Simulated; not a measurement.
# Mn2O6Ba2, r2SCAN: a self-consistent calculation at fixed positions

Program: an electronic-structure code (development build), plane waves with its own PAW datasets. The cell is a known structure type with other elements put in, at an estimated volume. It was generated, and needn't be a real material.

## Input

Lengths are in Å, energies in eV and positions fractional. Keys for the starting density, mixing and convergence are left out.

```yaml
crystal:
  lattice:
    - [4.02524443, 4.02524443, 0.0]
    - [0.0, 4.02524443, 4.05902817]
    - [4.02524443, 0.0, 4.05902817]
  atoms:
    - { symbol: Mn, position: [0.245, 0.255, 0.255] }
    - { symbol: Mn, position: [0.745, 0.755, 0.755] }
    - { symbol: O, position: [0.0105, 0.9895, 0.4895] }
    - { symbol: O, position: [0.5105, 0.4895, 0.9895] }
    - { symbol: O, position: [0.0105, 0.4895, 0.9895] }
    - { symbol: O, position: [0.5105, 0.9895, 0.4895] }
    - { symbol: O, position: [0.011, 0.489, 0.489] }
    - { symbol: O, position: [0.511, 0.989, 0.989] }
    - { symbol: Ba, position: [0.0, 0.0, 0.0] }
    - { symbol: Ba, position: [0.5, 0.5, 0.5] }
kpoints:
  mp_grid: { grid: [4, 4, 4], shift: [0.0, 0.0, 0.0] }
magnetization:
  spin_polarized: true
scf:
  occupations: { method: fermi_dirac }
hamiltonian:
  pseudopotentials: { kind: paw }
  xc: r2scan
basis:
  ecutwfc: 500
```

## Result

- Free energy: -23157.0563 eV per cell, -2315.7056 eV per atom (its zero depends on the PAW datasets)
- Energy extrapolated to zero smearing: -23157.0172 eV per cell
- Valence electrons: 86
- k-points at the start of the run: 13
- Spin: collinear
- Total spin moment of the cell: about 6.2 μB

Electrons near each atom are the smooth valence density's integral over a sphere (radii in Å: Mn 1.40, O 0.95, Ba 1.40). The spheres may overlap, only waves up to 11 Å⁻¹ are summed, and the values aren't ionic charges. The spin moments are the program's own, from other spheres that don't overlap.

| Atom | Electrons | Spin moment, μB |
|---|---|---|
| Mn 1 | 14.79 | 2.72 |
| Mn 2 | 14.79 | 2.72 |
| O 3 | 5.65 | -0.02 |
| O 4 | 5.65 | -0.02 |
| O 5 | 5.65 | -0.02 |
| O 6 | 5.65 | -0.02 |
| O 7 | 5.66 | 0.01 |
| O 8 | 5.66 | 0.01 |
| Ba 9 | 7.40 | 0.00 |
| Ba 10 | 7.40 | 0.00 |

Long-wave Fourier components of the smooth valence density, as the integral over the cell of the density times exp(-iG·r), in electrons:

| h k l | d, Å | Re | Im |
|---|---|---|---|
| 0 1 1 | 4.059 | -23.1 | 0.22 |
| 1 0 1 | 4.025 | -23.2 | 0.00 |
| 1 1 0 | 4.025 | -23.2 | 0.00 |
| 1 0 -1 | 2.858 | 17.2 | 2.51 |
| 1 1 2 | 2.858 | 17.2 | -2.51 |
| 1 2 1 | 2.858 | 17.2 | -2.51 |
| 1 -1 0 | 2.858 | 17.2 | 2.51 |
| 0 1 -1 | 2.846 | 17.1 | 0.00 |
| 2 1 1 | 2.846 | 17.1 | 0.00 |
| 0 0 2 | 2.330 | 8.29 | 4.07 |
| 0 2 0 | 2.330 | 8.29 | 4.07 |
| 2 0 0 | 2.330 | 8.29 | -4.07 |
| 2 2 2 | 2.330 | 8.29 | 4.07 |
| 0 2 2 | 2.030 | 34.8 | 3.03 |

This state isn't known to be the ground state.
